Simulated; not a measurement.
# Ni2O8Cr4, r2SCAN: a self-consistent calculation at fixed positions

Program: an electronic-structure code (development build), plane waves with its own PAW datasets. The cell is a known structure type with other elements put in, at an estimated volume. It was generated, and needn't be a real material.

## Input

Lengths are in Å, energies in eV and positions fractional. Keys for the starting density, mixing and convergence are left out.

```yaml
crystal:
  lattice:
    - [-2.88741, 2.88741, 4.075678]
    - [2.88741, -2.88741, 4.075678]
    - [2.88741, 2.88741, -4.075678]
  atoms:
    - { symbol: Ni, position: [0.875, 0.125, 0.75] }
    - { symbol: Ni, position: [0.125, 0.875, 0.25] }
    - { symbol: O, position: [0.2598, 0.7415, 0.5183] }
    - { symbol: O, position: [0.7415, 0.7232, 0.4817] }
    - { symbol: O, position: [0.7232, 0.7415, 0.9817] }
    - { symbol: O, position: [0.7415, 0.2598, 0.0183] }
    - { symbol: O, position: [0.7402, 0.2585, 0.4817] }
    - { symbol: O, position: [0.2585, 0.7402, 0.9817] }
    - { symbol: O, position: [0.2768, 0.2585, 0.0183] }
    - { symbol: O, position: [0.2585, 0.2768, 0.5183] }
    - { symbol: Cr, position: [0.5, 0.5, 0.0] }
    - { symbol: Cr, position: [0.5, 0.0, 0.0] }
    - { symbol: Cr, position: [0.0, 0.5, 0.5] }
    - { symbol: Cr, position: [0.5, 0.5, 0.5] }
kpoints:
  mp_grid: { grid: [4, 4, 5], shift: [0.0, 0.0, 0.5] }
magnetization:
  spin_polarized: false
scf:
  occupations: { method: fermi_dirac }
  lower_state_search: "off"
hamiltonian:
  pseudopotentials: { kind: paw }
  xc: r2scan
basis:
  ecutwfc: 500
```

## Result

- Free energy: -29769.5264 eV per cell, -2126.3947 eV per atom (its zero depends on the PAW datasets)
- Energy extrapolated to zero smearing: -29769.2744 eV per cell
- Valence electrons: 140
- k-points at the start of the run: 27
- Spin: not polarised

Electrons near each atom are the smooth valence density's integral over a sphere (radii in Å: Ni 1.38, O 0.95, Cr 1.40). The spheres may overlap, only waves up to 11 Å⁻¹ are summed, and the values aren't ionic charges.

| Atom | Electrons |
|---|---|
| Ni 1 | 18.26 |
| Ni 2 | 18.26 |
| O 3 | 5.79 |
| O 4 | 5.79 |
| O 5 | 5.79 |
| O 6 | 5.79 |
| O 7 | 5.79 |
| O 8 | 5.79 |
| O 9 | 5.79 |
| O 10 | 5.79 |
| Cr 11 | 14.33 |
| Cr 12 | 14.33 |
| Cr 13 | 14.33 |
| Cr 14 | 14.33 |

Long-wave Fourier components of the smooth valence density, as its integral over the cell times exp(-iG·r), in electrons:

| h k l | d, Å | Re | Im |
|---|---|---|---|
| 0 1 -1 | 4.712 | 4.31 | 0.00 |
| 0 1 0 | 4.712 | -4.31 | 0.00 |
| 1 0 0 | 4.712 | -4.31 | 0.00 |
| 1 0 -1 | 4.712 | -4.31 | 0.00 |
| 1 -1 1 | 2.887 | -27.0 | 0.00 |
| 1 -1 -1 | 2.887 | 27.0 | 0.00 |
| 0 2 -1 | 2.885 | -27.0 | 0.00 |
| 1 1 0 | 2.885 | 27.0 | 0.00 |
| 1 1 -2 | 2.885 | -27.0 | 0.00 |
| 2 0 -1 | 2.885 | 27.0 | 0.00 |
| 0 1 -2 | 2.462 | -32.4 | 0.00 |
| 1 0 1 | 2.462 | -32.4 | 0.00 |
| 1 -2 1 | 2.462 | -32.4 | 0.00 |
| 0 1 1 | 2.462 | 32.4 | 0.00 |

This state isn't known to be the ground state.
